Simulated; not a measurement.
# SiGe, PBE: a self-consistent calculation at fixed positions

Program: an electronic-structure code (development build), plane waves with its own PAW datasets. The cell is a known structure type with other elements put in, at an estimated volume. It was generated, and needn't be a real material.

## Input

Lengths are in Å, energies in eV and positions fractional. Keys for the starting density, mixing and convergence are left out.

```yaml
crystal:
  lattice:
    - [0.0, 2.528058, 2.528058]
    - [2.528058, 0.0, 2.528058]
    - [2.528058, 2.528058, 0.0]
  atoms:
    - { symbol: Si, position: [0.0, 0.0, 0.0] }
    - { symbol: Ge, position: [0.25, 0.25, 0.25] }
kpoints:
  mp_grid: { grid: [6, 6, 6], shift: [0.0, 0.0, 0.0] }
magnetization:
  spin_polarized: false
scf:
  occupations: { method: fermi_dirac, width: 0.0236 }
  lower_state_search: "off"
hamiltonian:
  pseudopotentials: { kind: paw }
  xc: pbe
basis:
  ecutwfc: 420
```

## Result

- Free energy: -4929.4875 eV per cell, -2464.7438 eV per atom (its zero depends on the PAW datasets)
- Energy extrapolated to zero smearing: -4929.4871 eV per cell
- Valence electrons: 18
- k-points at the start of the run: 16
- Spin: not polarised

Electrons near each atom are the smooth valence density's integral over a sphere (radii in Å: Si 1.40, Ge 1.40). The spheres may overlap, only waves up to 11 Å⁻¹ are summed, and the values aren't ionic charges.

| Atom | Electrons |
|---|---|
| Si 1 | 4.16 |
| Ge 2 | 13.87 |

Long-wave Fourier components of the smooth valence density, as the integral over the cell of the density times exp(-iG·r), in electrons:

| h k l | d, Å | Re | Im |
|---|---|---|---|
| 0 0 1 | 2.919 | 1.07 | -9.62 |
| 0 1 0 | 2.919 | 1.07 | -9.62 |
| 1 0 0 | 2.919 | 1.07 | -9.62 |
| 1 1 1 | 2.919 | 1.07 | 9.62 |
| 0 1 1 | 2.528 | -8.13 | 0.00 |
| 1 0 1 | 2.528 | -8.13 | 0.00 |
| 1 1 0 | 2.528 | -8.13 | 0.00 |
| 0 1 -1 | 1.788 | 6.49 | 0.00 |
| 1 0 -1 | 1.788 | 6.49 | 0.00 |
| 1 1 2 | 1.788 | 6.49 | 0.00 |
| 1 2 1 | 1.788 | 6.49 | 0.00 |
| 1 -1 0 | 1.788 | 6.49 | 0.00 |
| 2 1 1 | 1.788 | 6.49 | 0.00 |
| 0 1 2 | 1.524 | -0.25 | 5.60 |

This state isn't known to be the ground state.
